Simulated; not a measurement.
# La2Au2Ge2, r2SCAN: a self-consistent calculation at fixed positions

Program: an electronic-structure code (development build), plane waves with its own PAW datasets. The cell is a slab in vacuum. It was generated, and needn't be a real material.

## Input

Lengths are in Å, energies in eV and positions fractional. Keys for the starting density, mixing and convergence are left out.

```yaml
crystal:
  lattice:
    - [4.313625, 0.0, 0.0]
    - [-2.189637, 3.779936, 0.0]
    - [0.0, 0.0, 23.05278887]
  atoms:
    - { symbol: La, position: [0.972817, 0.035777, 0.54425685] }
    - { symbol: La, position: [0.00126, 0.005657, 0.36871895] }
    - { symbol: Au, position: [0.361491, 0.73037, 0.62113203] }
    - { symbol: Au, position: [0.650004, 0.32872, 0.45186534] }
    - { symbol: Ge, position: [0.347971, 0.691866, 0.46600282] }
    - { symbol: Ge, position: [0.684513, 0.361957, 0.63128106] }
kpoints:
  mp_grid: { grid: [5, 5, 1], shift: [0.0, 0.0, 0.0] }
magnetization:
  spin_polarized: false
scf:
  occupations: { method: fermi_dirac }
  lower_state_search: "off"
hamiltonian:
  pseudopotentials: { kind: paw }
  xc: r2scan
efield:
  axis: 3
  dipole_correction: true
basis:
  ecutwfc: 500
```

## Result

- Free energy: -47464.2217 eV per cell, -7910.7036 eV per atom (its zero depends on the PAW datasets)
- Energy extrapolated to zero smearing: -47464.1400 eV per cell
- Valence electrons: 88
- k-points at the start of the run: 13
- Spin: not polarised

Electrons near each atom are the smooth valence density's integral over a sphere (radii in Å: La 1.40, Au 1.40, Ge 1.40). The spheres may overlap, only waves up to 11 Å⁻¹ are summed, and the values aren't ionic charges.

| Atom | Electrons |
|---|---|
| La 1 | 8.28 |
| La 2 | 8.14 |
| Au 3 | 18.09 |
| Au 4 | 18.15 |
| Ge 5 | 13.28 |
| Ge 6 | 13.05 |

Long-wave Fourier components of the smooth valence density, as its integral over the cell times exp(-iG·r), in electrons:

| h k l | d, Å | Re | Im |
|---|---|---|---|
| 0 0 1 | 23.053 | -72.3 | 9.72 |
| 0 0 2 | 11.526 | 35.1 | -11.1 |
| 0 0 3 | 7.684 | 1.32 | 0.73 |
| 0 0 4 | 5.763 | -19.0 | 16.9 |
| 0 0 5 | 4.611 | 14.8 | -32.4 |
| 0 0 6 | 3.842 | 0.75 | 37.2 |
| 0 1 0 | 3.780 | -8.38 | 2.02 |
| 1 -1 0 | 3.761 | -15.7 | -0.69 |
| 1 0 0 | 3.733 | -16.9 | 2.58 |
| 0 1 1 | 3.730 | 2.55 | -7.22 |
| 0 1 -1 | 3.730 | 11.9 | 4.54 |
| 1 -1 1 | 3.712 | 11.0 | -9.15 |
| 1 -1 -1 | 3.712 | 15.3 | 9.46 |
| 1 0 1 | 3.685 | 15.5 | -9.77 |

This state isn't known to be the ground state.
